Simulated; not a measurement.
# Ba2Pt2Ni2H6, a composed functional: a self-consistent calculation at fixed positions

Program: an electronic-structure code (development build), plane waves with its own PAW datasets. The cell is a known structure type with other elements put in, then strained and with its atoms displaced. It was generated, and needn't be a real material.

## Input

Lengths are in Å, energies in eV and positions fractional. Keys for the starting density, mixing and convergence are left out.

```yaml
crystal:
  lattice:
    - [2.915853, 5.031576, -0.007969]
    - [-2.946586, 5.04932, -0.01744]
    - [0.009491, -0.014701, 5.88676]
  atoms:
    - { symbol: Ba, position: [0.663151, 0.67801, 0.244308] }
    - { symbol: Ba, position: [0.313623, 0.362055, 0.7413] }
    - { symbol: Pt, position: [0.344313, 0.329903, 0.246091] }
    - { symbol: Pt, position: [0.661482, 0.675163, 0.750117] }
    - { symbol: Ni, position: [0.023968, 0.978995, 0.009523] }
    - { symbol: Ni, position: [0.998078, 0.011304, 0.53507] }
    - { symbol: H, position: [0.161546, 0.151834, 0.264796] }
    - { symbol: H, position: [0.82126, 0.306403, 0.763217] }
    - { symbol: H, position: [0.657659, 0.172359, 0.246149] }
    - { symbol: H, position: [0.850669, 0.838844, 0.770192] }
    - { symbol: H, position: [0.149835, 0.691167, 0.253784] }
    - { symbol: H, position: [0.326968, 0.85012, 0.744752] }
kpoints:
  mp_grid: { grid: [4, 4, 3], shift: [0.5, 0.5, 0.0] }
magnetization:
  spin_polarized: false
scf:
  occupations: { method: fermi_dirac, width: 0.0665 }
  lower_state_search: "off"
hamiltonian:
  pseudopotentials: { kind: paw }
  xc: { exchange: { rpbe: 0.49, rpw86: 0.51 }, correlation: pbe }
basis:
  ecutwfc: 420
```

## Result

- Free energy: -48914.5385 eV per cell, -4076.2115 eV per atom (its zero depends on the PAW datasets)
- Energy extrapolated to zero smearing: -48914.5138 eV per cell
- Valence electrons: 98
- k-points at the start of the run: 24
- Spin: not polarised

Electrons near each atom are the smooth valence density's integral over a sphere (radii in Å: Ba 1.40, Pt 1.40, Ni 1.38, H 0.66). The spheres may overlap, only waves up to 11 Å⁻¹ are summed, and the values aren't ionic charges.

| Atom | Electrons |
|---|---|
| Ba 1 | 7.45 |
| Ba 2 | 7.44 |
| Pt 3 | 17.22 |
| Pt 4 | 17.14 |
| Ni 5 | 17.12 |
| Ni 6 | 17.12 |
| H 7 | 0.62 |
| H 8 | 0.61 |
| H 9 | 0.72 |
| H 10 | 0.64 |
| H 11 | 0.62 |
| H 12 | 0.67 |

Long-wave Fourier components of the smooth valence density, as its integral over the cell times exp(-iG·r), in electrons:

| h k l | d, Å | Re | Im |
|---|---|---|---|
| 0 0 1 | 5.887 | 0.71 | 2.63 |
| 0 1 0 | 5.081 | 12.3 | 2.06 |
| 1 0 0 | 5.054 | 10.8 | -2.36 |
| 1 1 0 | 5.040 | 12.4 | -0.31 |
| 0 1 -1 | 3.857 | 16.0 | 1.38 |
| 1 1 -1 | 3.838 | -15.4 | -1.54 |
| 0 1 1 | 3.836 | -15.6 | 4.92 |
| 1 0 1 | 3.835 | -14.6 | 1.44 |
| 1 0 -1 | 3.834 | 14.7 | -5.50 |
| 1 1 1 | 3.819 | 15.9 | 2.77 |
| 0 0 2 | 2.943 | -6.13 | -8.13 |
| 1 -1 0 | 2.931 | 52.7 | -1.80 |
| 1 2 0 | 2.923 | 53.0 | -2.72 |
| 2 1 0 | 2.908 | 52.8 | -3.64 |

This state isn't known to be the ground state.
